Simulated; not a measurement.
# Te3Sb2Ce2Sn2Au2, PBE: a self-consistent calculation at fixed positions

Program: an electronic-structure code (development build), plane waves with its own PAW datasets. The cell is a stack of two films. It was generated, and needn't be a real material.

## Input

Lengths are in Å, energies in eV and positions fractional. Keys for the starting density, mixing and convergence are left out.

```yaml
crystal:
  lattice:
    - [4.607321, 0.010173, -0.013169]
    - [-1.070667, 11.404784, 0.047599]
    - [-0.018219, 0.024138, 6.126972]
  atoms:
    - { symbol: Te, position: [0.981704, 0.097389, 0.256815] }
    - { symbol: Te, position: [0.186274, 0.483574, 0.224057] }
    - { symbol: Te, position: [0.818629, 0.713038, 0.256165] }
    - { symbol: Sb, position: [0.572528, 0.301828, 0.196679] }
    - { symbol: Sb, position: [0.420244, 0.885035, 0.247946] }
    - { symbol: Ce, position: [0.11515, 0.834213, 0.748292] }
    - { symbol: Ce, position: [0.626379, 0.341186, 0.776757] }
    - { symbol: Sn, position: [0.080832, 0.570052, 0.868423] }
    - { symbol: Sn, position: [0.119691, 0.140042, 0.727115] }
    - { symbol: Au, position: [0.608551, 0.021268, 0.803117] }
    - { symbol: Au, position: [0.610862, 0.598742, 0.615413] }
kpoints:
  mp_grid: { grid: [4, 2, 3], shift: [0.0, 0.5, 0.5] }
magnetization:
  spin_polarized: false
scf:
  occupations: { method: fermi_dirac }
  lower_state_search: "off"
hamiltonian:
  pseudopotentials: { kind: paw }
  xc: pbe
basis:
  ecutwfc: 420
```

## Result

- Free energy: -85407.3654 eV per cell, -7764.3059 eV per atom (its zero depends on the PAW datasets)
- Energy extrapolated to zero smearing: -85407.0657 eV per cell
- Valence electrons: 168
- k-points at the start of the run: 12
- Spin: not polarised

Electrons near each atom are the smooth valence density's integral over a sphere (radii in Å: Te 1.40, Sb 1.40, Ce 1.40, Sn 1.40, Au 1.40). The spheres may overlap, only waves up to 11 Å⁻¹ are summed, and the values aren't ionic charges.

| Atom | Electrons |
|---|---|
| Te 1 | 14.00 |
| Te 2 | 14.19 |
| Te 3 | 14.14 |
| Sb 4 | 13.22 |
| Sb 5 | 13.00 |
| Ce 6 | 9.27 |
| Ce 7 | 9.44 |
| Sn 8 | 12.51 |
| Sn 9 | 12.31 |
| Au 10 | 17.87 |
| Au 11 | 17.87 |

Long-wave Fourier components of the smooth valence density, as its integral over the cell times exp(-iG·r), in electrons:

| h k l | d, Å | Re | Im |
|---|---|---|---|
| 0 1 0 | 11.407 | -0.76 | 4.23 |
| 0 0 1 | 6.127 | 6.36 | -0.24 |
| 0 2 0 | 5.703 | 15.8 | -20.6 |
| 0 1 1 | 5.415 | 4.18 | -3.22 |
| 0 1 -1 | 5.380 | 0.81 | -14.0 |
| 1 0 0 | 4.588 | -4.38 | 8.02 |
| 1 -1 0 | 4.398 | 1.48 | -2.30 |
| 0 2 1 | 4.191 | 24.2 | 25.0 |
| 0 2 -1 | 4.158 | -15.2 | -5.62 |
| 1 1 0 | 4.128 | -2.41 | 2.67 |
| 0 3 0 | 3.802 | 2.46 | 3.76 |
| 1 -2 0 | 3.746 | -10.2 | 13.7 |
| 1 0 -1 | 3.681 | 8.79 | -0.29 |
| 1 0 1 | 3.663 | 1.36 | -11.3 |

This state isn't known to be the ground state.
